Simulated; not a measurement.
# C2H4Cl2F2, PBE: a self-consistent calculation at fixed positions

Program: an electronic-structure code (development build), plane waves with its own PAW datasets. The cell is a slab in vacuum. It was generated, and needn't be a real material.

## Input

Lengths are in Å, energies in eV and positions fractional. Keys for the starting density, mixing and convergence are left out.

```yaml
crystal:
  lattice:
    - [4.098476, 0.0, 0.0]
    - [0.010177, -6.655375, 0.0]
    - [0.0, 0.0, 17.502292]
  atoms:
    - { symbol: C, position: [0.845646, 0.112771, 0.095451] }
    - { symbol: C, position: [0.348177, 0.640143, 0.169793] }
    - { symbol: H, position: [0.593883, 0.088437, 0.079166] }
    - { symbol: H, position: [0.112429, 0.690792, 0.190685] }
    - { symbol: H, position: [0.890562, 0.135178, 0.152133] }
    - { symbol: H, position: [0.391169, 0.640464, 0.117728] }
    - { symbol: Cl, position: [0.981801, 0.314973, 0.04481] }
    - { symbol: Cl, position: [0.482427, 0.4427, 0.221668] }
    - { symbol: F, position: [0.037797, 0.951319, 0.07046] }
    - { symbol: F, position: [0.533375, 0.820735, 0.195838] }
kpoints:
  mp_grid: { grid: [5, 3, 1], shift: [0.0, 0.5, 0.0] }
magnetization:
  spin_polarized: false
scf:
  occupations: { method: fermi_dirac }
  lower_state_search: "off"
hamiltonian:
  pseudopotentials: { kind: paw }
  xc: pbe
basis:
  ecutwfc: 420
```

## Result

- Free energy: -4340.4299 eV per cell, -434.0430 eV per atom (its zero depends on the PAW datasets)
- Energy extrapolated to zero smearing: -4340.4299 eV per cell
- Valence electrons: 40
- k-points at the start of the run: 8
- Spin: not polarised

Electrons near each atom are the smooth valence density's integral over a sphere (radii in Å: C 1.06, H 0.66, Cl 1.28, F 0.96). The spheres may overlap, only waves up to 11 Å⁻¹ are summed, and the values aren't ionic charges.

| Atom | Electrons |
|---|---|
| C 1 | 4.83 |
| C 2 | 4.72 |
| H 3 | 0.89 |
| H 4 | 0.88 |
| H 5 | 0.98 |
| H 6 | 1.12 |
| Cl 7 | 6.44 |
| Cl 8 | 6.44 |
| F 9 | 6.80 |
| F 10 | 6.73 |

Long-wave Fourier components of the smooth valence density, as its integral over the cell times exp(-iG·r), in electrons:

| h k l | d, Å | Re | Im |
|---|---|---|---|
| 0 0 1 | 17.502 | 24.0 | -26.6 |
| 0 0 2 | 8.751 | -2.60 | -25.0 |
| 0 1 0 | 6.655 | 2.04 | 1.14 |
| 0 1 1 | 6.221 | 9.43 | -1.38 |
| 0 1 -1 | 6.221 | 0.50 | -3.42 |
| 0 0 3 | 5.834 | -9.29 | -6.74 |
| 0 1 2 | 5.297 | 9.23 | -12.9 |
| 0 1 -2 | 5.297 | 5.01 | -4.06 |
| 0 1 3 | 4.387 | -3.80 | -18.5 |
| 0 1 -3 | 4.387 | 7.19 | 0.86 |
| 0 0 4 | 4.376 | 0.84 | -0.13 |
| 1 0 0 | 4.098 | -0.14 | -0.18 |
| 1 0 1 | 3.990 | 6.40 | 7.10 |
| 1 0 -1 | 3.990 | 7.77 | -6.07 |

This state isn't known to be the ground state.
